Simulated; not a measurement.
# La2O6Mn2, PBE0: a self-consistent calculation at fixed positions

Program: an electronic-structure code (development build), plane waves with its own PAW datasets. The cell matches entry 1521791 of the Crystallography Open Database, at 0.997 times its volume per atom.

## Input

Lengths are in Å, energies in eV and positions fractional. Keys for the starting density, mixing and convergence are left out.

```yaml
crystal:
  lattice:
    - [2.762708, 1.595048, 4.449832]
    - [-2.762708, 1.595048, 4.449832]
    - [0.0, -3.190096, 4.449832]
  atoms:
    - { symbol: La, position: [0.25, 0.25, 0.25] }
    - { symbol: La, position: [0.75, 0.75, 0.75] }
    - { symbol: O, position: [0.7052, 0.7948, 0.25] }
    - { symbol: O, position: [0.25, 0.7052, 0.7948] }
    - { symbol: O, position: [0.7948, 0.25, 0.7052] }
    - { symbol: O, position: [0.2948, 0.2052, 0.75] }
    - { symbol: O, position: [0.75, 0.2948, 0.2052] }
    - { symbol: O, position: [0.2052, 0.75, 0.2948] }
    - { symbol: Mn, position: [0.0, 0.0, 0.0] }
    - { symbol: Mn, position: [0.5, 0.5, 0.5] }
kpoints:
  mp_grid: { grid: [2, 2, 2], shift: [0, 0, 0] }
magnetization:
  spin_polarized: false
scf:
  occupations: { method: gaussian, width: 0.0837 }
hamiltonian:
  pseudopotentials: { kind: paw }
  xc: pbe0
basis:
  ecutwfc: 420
```

## Result

The hybrid ran on the mesh above. Its free energy and density were then corrected to a 4×4×4 mesh, by adding the change that a PBE run showed between the two meshes.

- Free energy: -23712.4648 eV per cell, -2371.2465 eV per atom (its zero depends on the PAW datasets)
- Valence electrons: 88
- k-points at the start of the run: 4
- Spin: not polarised

Electrons near each atom are the smooth valence density's integral over a sphere (radii in Å: La 1.40, O 0.95, Mn 1.40). The spheres may overlap, only waves up to 11 Å⁻¹ are summed, and the values aren't ionic charges.

| Atom | Electrons |
|---|---|
| La 1 | 8.06 |
| La 2 | 8.06 |
| O 3 | 5.75 |
| O 4 | 5.75 |
| O 5 | 5.75 |
| O 6 | 5.75 |
| O 7 | 5.75 |
| O 8 | 5.75 |
| Mn 9 | 15.47 |
| Mn 10 | 15.47 |

Long-wave Fourier components of the smooth valence density, as its integral over the cell times exp(-iG·r), in electrons:

| h k l | d, Å | Re | Im |
|---|---|---|---|
| 1 0 1 | 3.889 | 21.5 | 0.00 |
| 0 1 1 | 3.889 | 21.5 | 0.00 |
| 1 1 0 | 3.889 | 21.5 | 0.00 |
| 1 0 -1 | 2.763 | 17.2 | 0.00 |
| 0 1 -1 | 2.763 | 17.2 | 0.00 |
| 1 -1 0 | 2.763 | 17.2 | 0.00 |
| 2 1 1 | 2.737 | 18.2 | 0.00 |
| 1 1 2 | 2.737 | 18.2 | 0.00 |
| 1 2 1 | 2.737 | 18.2 | 0.00 |
| 2 1 0 | 2.347 | 8.12 | 0.00 |
| 0 1 2 | 2.347 | -8.12 | 0.00 |
| 0 2 1 | 2.347 | 8.12 | 0.00 |
| 1 0 2 | 2.347 | 8.12 | 0.00 |
| 1 2 0 | 2.347 | -8.12 | 0.00 |

This state isn't known to be the ground state.
